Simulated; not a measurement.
# Fe2Se8Sc3, PBE +U: a self-consistent calculation at fixed positions

Program: an electronic-structure code (development build), plane waves with its own PAW datasets. The cell is a crystal's, with a point defect. It was generated, and needn't be a real material.

## Input

Lengths are in Å, energies in eV and positions fractional. Keys for the starting density, mixing and convergence are left out.

```yaml
crystal:
  lattice:
    - [0.090737, 5.605261, 5.460588]
    - [5.330657, 0.068575, 5.48275]
    - [5.36459, 5.661356, 0.034642]
  atoms:
    - { symbol: Fe, position: [0.127689, 0.117938, 0.124324] }
    - { symbol: Fe, position: [0.867866, 0.880079, 0.879217] }
    - { symbol: Se, position: [0.255593, 0.255846, 0.257569] }
    - { symbol: Se, position: [0.270753, 0.743122, 0.743991] }
    - { symbol: Se, position: [0.255285, 0.253331, 0.741773] }
    - { symbol: Se, position: [0.747118, 0.265204, 0.742533] }
    - { symbol: Se, position: [0.735424, 0.254817, 0.258937] }
    - { symbol: Se, position: [0.744126, 0.742258, 0.743035] }
    - { symbol: Se, position: [0.251559, 0.734589, 0.259851] }
    - { symbol: Se, position: [0.748893, 0.747441, 0.261726] }
    - { symbol: Sc, position: [0.994831, 0.500733, 0.50204] }
    - { symbol: Sc, position: [0.503226, 0.504262, 0.994059] }
    - { symbol: Sc, position: [0.497871, 0.008629, 0.496266] }
  symmetry: { detect: false, time_reversal: true }
kpoints:
  mp_grid: { grid: [3, 3, 3], shift: [0.0, 0.0, 0.0] }
magnetization:
  spin_polarized: true
scf:
  occupations: { method: fermi_dirac }
  lower_state_search: "off"
hamiltonian:
  pseudopotentials: { kind: paw }
  xc: pbe
  hubbard:
    projectors: all-electron-ortho-atomic
    sites: [{ species: Fe, l: d, u_eff: 2.29 }]
total_charge: -1
basis:
  ecutwfc: 420
```

## Result

- Free energy: -59122.7200 eV per cell, -4547.9015 eV per atom (its zero depends on the PAW datasets)
- Energy extrapolated to zero smearing: -59122.6266 eV per cell
- Valence electrons: 194
- k-points at the start of the run: 14
- Spin: collinear
- Total spin moment of the cell: about 7.3 μB

Electrons near each atom are the smooth valence density's integral over a sphere (radii in Å: Fe 1.40, Se 1.40, Sc 1.40). The spheres may overlap, only waves up to 11 Å⁻¹ are summed, and the values aren't ionic charges. The spin moments are the program's own, from other spheres that don't overlap.

| Atom | Electrons | Spin moment, μB |
|---|---|---|
| Fe 1 | 15.29 | 3.29 |
| Fe 2 | 15.25 | 3.28 |
| Se 3 | 15.21 | 0.01 |
| Se 4 | 15.04 | -0.04 |
| Se 5 | 15.09 | 0.00 |
| Se 6 | 15.14 | -0.02 |
| Se 7 | 15.06 | -0.01 |
| Se 8 | 15.23 | 0.01 |
| Se 9 | 15.12 | -0.02 |
| Se 10 | 15.10 | -0.02 |
| Sc 11 | 9.66 | 0.06 |
| Sc 12 | 9.64 | 0.06 |
| Sc 13 | 9.65 | 0.07 |

Long-wave Fourier components of the smooth valence density, as its integral over the cell times exp(-iG·r), in electrons:

| h k l | d, Å | Re | Im |
|---|---|---|---|
| 1 1 1 | 6.366 | 13.9 | -0.30 |
| 0 0 1 | 6.311 | 5.41 | 0.07 |
| 0 1 0 | 6.260 | 6.32 | -0.09 |
| 1 0 0 | 6.224 | 5.31 | 0.71 |
| 1 0 1 | 5.598 | -9.27 | -1.37 |
| 1 1 0 | 5.454 | -8.63 | -0.29 |
| 0 1 1 | 5.301 | -7.03 | -0.59 |
| 2 1 1 | 3.910 | -33.5 | 0.10 |
| 0 1 -1 | 3.902 | 18.3 | 1.77 |
| 1 1 2 | 3.894 | -33.3 | 0.38 |
| 1 2 1 | 3.821 | -33.0 | 0.60 |
| 1 -1 0 | 3.806 | 18.1 | -0.39 |
| 1 0 -1 | 3.781 | 18.1 | 1.31 |
| 2 1 2 | 3.377 | -24.3 | -0.59 |

This state isn't known to be the ground state.
